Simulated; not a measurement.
# FeAlF5, r2SCAN +U: a self-consistent calculation at fixed positions

Program: an electronic-structure code (development build), plane waves with its own PAW datasets. The cell is strained, with displaced atoms. It was generated, and needn't be a real material.

## Input

Lengths are in Å, energies in eV and positions fractional. Keys for the starting density, mixing and convergence are left out.

```yaml
crystal:
  lattice:
    - [0.003486, 0.007643, 3.605535]
    - [3.775621, -3.117022, 1.799743]
    - [3.768985, 3.113249, -1.792464]
  atoms:
    - { symbol: Fe, position: [0.991872, 0.010191, 0.007938] }
    - { symbol: Al, position: [0.980679, 0.508449, 0.486084] }
    - { symbol: F, position: [0.991218, 0.732824, 0.745004] }
    - { symbol: F, position: [0.987694, 0.236991, 0.261954] }
    - { symbol: F, position: [0.488998, 0.509168, 0.480343] }
    - { symbol: F, position: [0.703301, 0.791176, 0.197444] }
    - { symbol: F, position: [0.304802, 0.210791, 0.793201] }
kpoints:
  mp_grid: { grid: [6, 4, 4], shift: [0.5, 0.5, 0.5] }
magnetization:
  spin_polarized: true
scf:
  occupations: { method: fermi_dirac }
hamiltonian:
  pseudopotentials: { kind: paw }
  xc: r2scan
  hubbard:
    projectors: all-electron-ortho-atomic
    sites: [{ species: Fe, l: d, u_eff: 1.66 }]
basis:
  ecutwfc: 500
```

## Result

- Free energy: -9082.5610 eV per cell, -1297.5087 eV per atom (its zero depends on the PAW datasets)
- Energy extrapolated to zero smearing: -9082.5610 eV per cell
- Valence electrons: 54
- k-points at the start of the run: 48
- Spin: collinear
- Total spin moment of the cell: about 4.0 μB

Electrons near each atom are the smooth valence density's integral over a sphere (radii in Å: Fe 1.40, Al 1.40, F 0.96). The spheres may overlap, only waves up to 11 Å⁻¹ are summed, and the values aren't ionic charges. The spin moments are the program's own, from other spheres that don't overlap.

| Atom | Electrons | Spin moment, μB |
|---|---|---|
| Fe 1 | 15.36 | 3.29 |
| Al 2 | 4.30 | 0.00 |
| F 3 | 6.79 | 0.03 |
| F 4 | 6.83 | 0.06 |
| F 5 | 6.86 | 0.00 |
| F 6 | 6.81 | 0.04 |
| F 7 | 6.78 | 0.04 |

Eigenvalues of the Hubbard occupation matrices (spin up; spin down):

- Fe 1 3d: 0.98 1.00 1.00 1.00 1.00; 0.04 0.04 0.04 0.10 0.99

Long-wave Fourier components of the smooth valence density, as its integral over the cell times exp(-iG·r), in electrons:

| h k l | d, Å | Re | Im |
|---|---|---|---|
| 0 1 0 | 4.810 | 8.80 | -0.44 |
| 0 0 1 | 4.805 | 8.94 | -1.40 |
| 0 1 1 | 3.772 | 19.2 | -1.63 |
| 1 1 0 | 3.256 | 5.49 | 0.24 |
| 1 0 -1 | 3.251 | 4.70 | 1.40 |
| 1 0 0 | 3.127 | 14.0 | 1.09 |
| 0 1 -1 | 3.119 | 18.9 | 0.40 |
| 1 1 -1 | 3.116 | 14.7 | 3.27 |
| 1 1 1 | 2.409 | -7.66 | -2.58 |
| 1 -1 -1 | 2.406 | -7.01 | 1.86 |
| 0 2 0 | 2.405 | -3.17 | -3.55 |
| 1 2 0 | 2.405 | -5.84 | -2.92 |
| 0 0 2 | 2.402 | -2.86 | 0.14 |
| 1 0 -2 | 2.400 | -6.90 | 1.55 |

This state isn't known to be the ground state.
